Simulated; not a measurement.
# BiPd, PBE: a self-consistent calculation at fixed positions

Program: an electronic-structure code (development build), plane waves with its own PAW datasets. The cell is a known structure type with other elements put in, then strained and with its atoms displaced. It was generated, and needn't be a real material.

## Input

Lengths are in Å, energies in eV and positions fractional. Keys for the starting density, mixing and convergence are left out.

```yaml
crystal:
  lattice:
    - [3.66088, -0.060794, 0.032334]
    - [-0.060794, 3.549593, -0.051245]
    - [0.032334, -0.051245, 3.576549]
  atoms:
    - { symbol: Bi, position: [0.460133, 0.486257, 0.482559] }
    - { symbol: Pd, position: [0.976074, 0.005357, 0.997545] }
kpoints:
  mp_grid: { grid: [5, 5, 5], shift: [0.0, 0.5, 0.0] }
magnetization:
  spin_polarized: false
scf:
  occupations: { method: fermi_dirac }
  lower_state_search: "off"
hamiltonian:
  pseudopotentials: { kind: paw }
  xc: pbe
basis:
  ecutwfc: 420
```

## Result

- Free energy: -19369.7834 eV per cell, -9684.8917 eV per atom (its zero depends on the PAW datasets)
- Energy extrapolated to zero smearing: -19369.7603 eV per cell
- Valence electrons: 33
- k-points at the start of the run: 63
- Spin: not polarised

Electrons near each atom are the smooth valence density's integral over a sphere (radii in Å: Bi 1.40, Pd 1.40). The spheres may overlap, only waves up to 11 Å⁻¹ are summed, and the values aren't ionic charges.

| Atom | Electrons |
|---|---|
| Bi 1 | 12.72 |
| Pd 2 | 17.11 |

Long-wave Fourier components of the smooth valence density, as its integral over the cell times exp(-iG·r), in electrons:

| h k l | d, Å | Re | Im |
|---|---|---|---|
| 1 0 0 | 3.659 | 4.03 | -0.35 |
| 0 0 1 | 3.575 | 3.94 | -0.82 |
| 0 1 0 | 3.547 | 3.92 | -1.24 |
| 1 -1 0 | 2.590 | 16.5 | 2.95 |
| 1 0 1 | 2.579 | 16.2 | 3.97 |
| 0 1 -1 | 2.554 | 16.5 | -0.65 |
| 1 0 -1 | 2.535 | 16.2 | 2.24 |
| 1 1 0 | 2.505 | 15.7 | 3.21 |
| 0 1 1 | 2.483 | 15.9 | 1.01 |
| 1 -1 1 | 2.131 | 3.20 | 0.27 |
| 1 -1 -1 | 2.066 | 3.00 | 1.05 |
| 1 1 -1 | 2.060 | 3.18 | -0.26 |
| 1 1 1 | 2.044 | 3.45 | -0.96 |
| 2 0 0 | 1.829 | 9.38 | 3.67 |

This state isn't known to be the ground state.
